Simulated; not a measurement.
# Zr4O4S4, r2SCAN: a self-consistent calculation at fixed positions

Program: an electronic-structure code (development build), plane waves with its own PAW datasets. The cell is strained, with displaced atoms. It was generated, and needn't be a real material.

## Input

Lengths are in Å, energies in eV and positions fractional. Keys for the starting density, mixing and convergence are left out.

```yaml
crystal:
  lattice:
    - [5.713106, -0.024651, 0.050411]
    - [-0.024651, 5.728211, 0.01689]
    - [0.050411, 0.01689, 5.734416]
  atoms:
    - { symbol: Zr, position: [0.301658, 0.295239, 0.306821] }
    - { symbol: Zr, position: [0.149699, 0.708675, 0.855311] }
    - { symbol: Zr, position: [0.820546, 0.22467, 0.703165] }
    - { symbol: Zr, position: [0.686976, 0.798053, 0.186668] }
    - { symbol: O, position: [0.891201, 0.91055, 0.900801] }
    - { symbol: O, position: [0.579564, 0.084999, 0.442817] }
    - { symbol: O, position: [0.399838, 0.589142, 0.058682] }
    - { symbol: O, position: [0.070099, 0.453346, 0.577115] }
    - { symbol: S, position: [0.558915, 0.547378, 0.530657] }
    - { symbol: S, position: [0.899361, 0.455606, 0.088311] }
    - { symbol: S, position: [0.115733, 0.969213, 0.399962] }
    - { symbol: S, position: [0.447996, 0.047489, 0.9446] }
kpoints:
  mp_grid: { grid: [3, 3, 3], shift: [0.0, 0.5, 0.5] }
magnetization:
  spin_polarized: false
scf:
  occupations: { method: fermi_dirac, width: 0.1022 }
  lower_state_search: "off"
hamiltonian:
  pseudopotentials: { kind: paw }
  xc: r2scan
basis:
  ecutwfc: 500
```

## Result

- Free energy: -22696.8334 eV per cell, -1891.4028 eV per atom (its zero depends on the PAW datasets)
- Energy extrapolated to zero smearing: -22696.8334 eV per cell
- Valence electrons: 96
- k-points at the start of the run: 14
- Spin: not polarised

Electrons near each atom are the smooth valence density's integral over a sphere (radii in Å: Zr 1.40, O 0.95, S 1.32). The spheres may overlap, only waves up to 11 Å⁻¹ are summed, and the values aren't ionic charges.

| Atom | Electrons |
|---|---|
| Zr 1 | 10.27 |
| Zr 2 | 10.45 |
| Zr 3 | 10.02 |
| Zr 4 | 10.18 |
| O 5 | 5.88 |
| O 6 | 5.70 |
| O 7 | 5.79 |
| O 8 | 5.75 |
| S 9 | 5.59 |
| S 10 | 5.69 |
| S 11 | 5.62 |
| S 12 | 5.60 |

Long-wave Fourier components of the smooth valence density, as the integral over the cell of the density times exp(-iG·r), in electrons:

| h k l | d, Å | Re | Im |
|---|---|---|---|
| 0 0 1 | 5.734 | 2.86 | -2.05 |
| 0 1 0 | 5.728 | -1.24 | 0.85 |
| 1 0 0 | 5.712 | 1.16 | 1.00 |
| 1 0 1 | 4.083 | -1.90 | 14.5 |
| 0 1 1 | 4.064 | 1.00 | 17.2 |
| 1 -1 0 | 4.062 | -2.43 | 7.84 |
| 0 1 -1 | 4.040 | 0.25 | 17.1 |
| 1 1 0 | 4.027 | -2.66 | 10.3 |
| 1 0 -1 | 4.011 | 4.71 | -13.6 |
| 1 -1 1 | 3.328 | 1.30 | -17.6 |
| 1 1 1 | 3.322 | 0.38 | 19.4 |
| 1 -1 -1 | 3.302 | 0.82 | 18.9 |
| 1 1 -1 | 3.270 | 5.67 | -13.8 |
| 0 0 2 | 2.867 | 2.73 | 3.35 |

This state isn't known to be the ground state.
